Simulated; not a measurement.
# Rh2Bi2, PBE: a self-consistent calculation at fixed positions

Program: an electronic-structure code (development build), plane waves with its own PAW datasets. The cell matches entry 9008914 of the Crystallography Open Database, at 1.006 times its volume per atom.

## Input

Lengths are in Å, energies in eV and positions fractional. Keys for the starting density, mixing and convergence are left out.

```yaml
crystal:
  lattice:
    - [4.102574, 0.0, 0.0]
    - [-2.051287, 3.552935, 0.0]
    - [0.0, 0.0, 5.67486]
  atoms:
    - { symbol: Rh, position: [0.0, 0.0, 0.0] }
    - { symbol: Rh, position: [0.0, 0.0, 0.5] }
    - { symbol: Bi, position: [0.33333, 0.66667, 0.25] }
    - { symbol: Bi, position: [0.66666, 0.33333, 0.75] }
kpoints:
  mp_grid: { grid: [5, 5, 3], shift: [0.0, 0.0, 0.0] }
magnetization:
  spin_polarized: false
scf:
  occupations: { method: fermi_dirac }
  lower_state_search: "off"
hamiltonian:
  pseudopotentials: { kind: paw }
  xc: pbe
basis:
  ecutwfc: 420
```

## Result

- Free energy: -37599.4963 eV per cell, -9399.8741 eV per atom (its zero depends on the PAW datasets)
- Energy extrapolated to zero smearing: -37599.4647 eV per cell
- Valence electrons: 64
- k-points at the start of the run: 10
- Spin: not polarised

Electrons near each atom are the smooth valence density's integral over a sphere (radii in Å: Rh 1.40, Bi 1.40). The spheres may overlap, only waves up to 11 Å⁻¹ are summed, and the values aren't ionic charges.

| Atom | Electrons |
|---|---|
| Rh 1 | 16.39 |
| Rh 2 | 16.39 |
| Bi 3 | 12.96 |
| Bi 4 | 12.96 |

Long-wave Fourier components of the smooth valence density, as its integral over the cell times exp(-iG·r), in electrons:

| h k l | d, Å | Re | Im |
|---|---|---|---|
| 0 1 0 | 3.553 | 15.1 | 0.00 |
| 1 0 0 | 3.553 | 15.1 | 0.00 |
| 1 -1 0 | 3.553 | 15.1 | 0.00 |
| 0 1 1 | 3.011 | 13.7 | 0.00 |
| 0 1 -1 | 3.011 | -13.7 | 0.00 |
| 1 0 1 | 3.011 | -13.7 | 0.00 |
| 1 0 -1 | 3.011 | 13.7 | 0.00 |
| 1 -1 1 | 3.011 | 13.7 | 0.00 |
| 1 -1 -1 | 3.011 | -13.7 | 0.00 |
| 0 0 2 | 2.837 | 5.71 | 0.00 |
| 0 1 2 | 2.217 | 20.8 | 0.00 |
| 0 1 -2 | 2.217 | 20.8 | 0.00 |
| 1 0 2 | 2.217 | 20.8 | 0.00 |
| 1 0 -2 | 2.217 | 20.8 | 0.00 |

This state isn't known to be the ground state.
